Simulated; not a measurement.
# Hf2V4, PBE: a self-consistent calculation at fixed positions

Program: an electronic-structure code (development build), plane waves with its own PAW datasets. The cell is strained, with displaced atoms. It was generated, and needn't be a real material.

## Input

Lengths are in Å, energies in eV and positions fractional. Keys for the starting density, mixing and convergence are left out.

```yaml
crystal:
  lattice:
    - [0.008763, 3.804109, 3.769036]
    - [3.801197, 0.019509, 3.75829]
    - [3.783584, 3.77575, 0.037122]
  atoms:
    - { symbol: Hf, position: [0.019092, 0.967984, 0.058975] }
    - { symbol: Hf, position: [0.277804, 0.210498, 0.22543] }
    - { symbol: V, position: [0.661732, 0.558622, 0.638788] }
    - { symbol: V, position: [0.111973, 0.680996, 0.599338] }
    - { symbol: V, position: [0.623779, 0.690552, 0.123169] }
    - { symbol: V, position: [0.636349, 0.135939, 0.550816] }
kpoints:
  mp_grid: { grid: [4, 4, 4], shift: [0.0, 0.5, 0.0] }
magnetization:
  spin_polarized: false
scf:
  occupations: { method: fermi_dirac }
  lower_state_search: "off"
hamiltonian:
  pseudopotentials: { kind: paw }
  xc: pbe
basis:
  ecutwfc: 420
```

## Result

- Free energy: -43090.7787 eV per cell, -7181.7964 eV per atom (its zero depends on the PAW datasets)
- Energy extrapolated to zero smearing: -43090.6070 eV per cell
- Valence electrons: 104
- k-points at the start of the run: 32
- Spin: not polarised

Electrons near each atom are the smooth valence density's integral over a sphere (radii in Å: Hf 1.40, V 1.40). The spheres may overlap, only waves up to 11 Å⁻¹ are summed, and the values aren't ionic charges.

| Atom | Electrons |
|---|---|
| Hf 1 | 24.04 |
| Hf 2 | 24.02 |
| V 3 | 12.16 |
| V 4 | 12.32 |
| V 5 | 12.33 |
| V 6 | 12.30 |

Long-wave Fourier components of the smooth valence density, as its integral over the cell times exp(-iG·r), in electrons:

| h k l | d, Å | Re | Im |
|---|---|---|---|
| 1 1 1 | 4.380 | -0.30 | 2.78 |
| 1 0 0 | 4.366 | 5.58 | -6.10 |
| 0 1 0 | 4.349 | 14.9 | -1.19 |
| 0 0 1 | 4.322 | 5.34 | -18.5 |
| 0 1 1 | 3.788 | 2.67 | -12.0 |
| 1 0 1 | 3.780 | -4.18 | -8.06 |
| 1 1 0 | 3.745 | 1.91 | 0.65 |
| 1 -1 0 | 2.679 | 28.3 | -16.3 |
| 2 1 1 | 2.677 | 30.0 | -5.30 |
| 1 2 1 | 2.672 | 28.2 | -8.63 |
| 1 1 2 | 2.672 | 25.8 | 4.72 |
| 1 0 -1 | 2.654 | 29.3 | -5.56 |
| 0 1 -1 | 2.643 | 28.9 | 16.8 |
| 1 2 2 | 2.287 | 30.2 | -20.9 |

This state isn't known to be the ground state.
